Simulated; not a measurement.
# Fe2O2ClBr, PBE: a self-consistent calculation at fixed positions

Program: an electronic-structure code (development build), plane waves with its own PAW datasets. The cell is a crystal's, with a point defect. It was generated, and needn't be a real material.

## Input

Lengths are in Å, energies in eV and positions fractional. Keys for the starting density, mixing and convergence are left out.

```yaml
crystal:
  lattice:
    - [3.783206, -0.018459, -0.0228]
    - [-0.016244, 3.2758, 0.001549]
    - [-0.046511, 0.003592, 7.68173]
  atoms:
    - { symbol: Fe, position: [0.985598, 0.516715, 0.085693], spin: 4.0 }
    - { symbol: Fe, position: [0.49172, 0.090318, 0.900715], spin: -4.0 }
    - { symbol: O, position: [0.006123, 0.965788, 0.919393], spin: 0.0 }
    - { symbol: O, position: [0.46262, 0.55016, 0.087662], spin: 0.0 }
    - { symbol: Cl, position: [0.033869, 0.980039, 0.320266], spin: 0.0 }
    - { symbol: Br, position: [0.536766, 0.48425, 0.680156], spin: 0.0 }
kpoints:
  mp_grid: { grid: [5, 6, 3], shift: [0.0, 0.0, 0.5] }
magnetization:
  spin_polarized: true
scf:
  occupations: { method: fermi_dirac, width: 0.0254 }
hamiltonian:
  pseudopotentials: { kind: paw }
  xc: pbe
total_charge: 1
basis:
  ecutwfc: 420
```

## Result

- Free energy: -13964.6397 eV per cell, -2327.4400 eV per atom (its zero depends on the PAW datasets)
- Energy extrapolated to zero smearing: -13964.6375 eV per cell
- Valence electrons: 57
- k-points at the start of the run: 46
- Spin: collinear
- Total spin moment of the cell: about 0.1 μB

Electrons near each atom are the smooth valence density's integral over a sphere (radii in Å: Fe 1.40, O 0.95, Cl 1.28, Br 1.40). The spheres may overlap, only waves up to 11 Å⁻¹ are summed, and the values aren't ionic charges. The spin moments are the program's own, from other spheres that don't overlap.

| Atom | Electrons | Spin moment, μB |
|---|---|---|
| Fe 1 | 15.97 | 3.02 |
| Fe 2 | 15.99 | -2.97 |
| O 3 | 5.64 | 0.01 |
| O 4 | 5.62 | 0.04 |
| Cl 5 | 6.03 | 0.18 |
| Br 6 | 6.05 | -0.17 |

Long-wave Fourier components of the smooth valence density, as its integral over the cell times exp(-iG·r), in electrons:

| h k l | d, Å | Re | Im |
|---|---|---|---|
| 0 0 1 | 7.681 | 29.4 | 0.61 |
| 0 0 2 | 3.841 | 9.24 | 1.21 |
| 1 0 0 | 3.783 | 0.63 | -0.93 |
| 1 0 -1 | 3.410 | 1.48 | 14.2 |
| 1 0 1 | 3.377 | -0.59 | -15.4 |
| 0 1 0 | 3.276 | -1.00 | -2.53 |
| 0 1 1 | 3.014 | 3.10 | 7.87 |
| 0 1 -1 | 3.012 | -7.09 | -11.8 |
| 1 0 -2 | 2.712 | 0.20 | 8.33 |
| 1 0 2 | 2.679 | 3.05 | -8.72 |
| 0 0 3 | 2.560 | 0.81 | -0.31 |
| 0 1 2 | 2.493 | 3.90 | 26.1 |
| 0 1 -2 | 2.491 | -8.17 | -26.6 |
| 1 -1 0 | 2.488 | -6.87 | -8.18 |

This state isn't known to be the ground state.
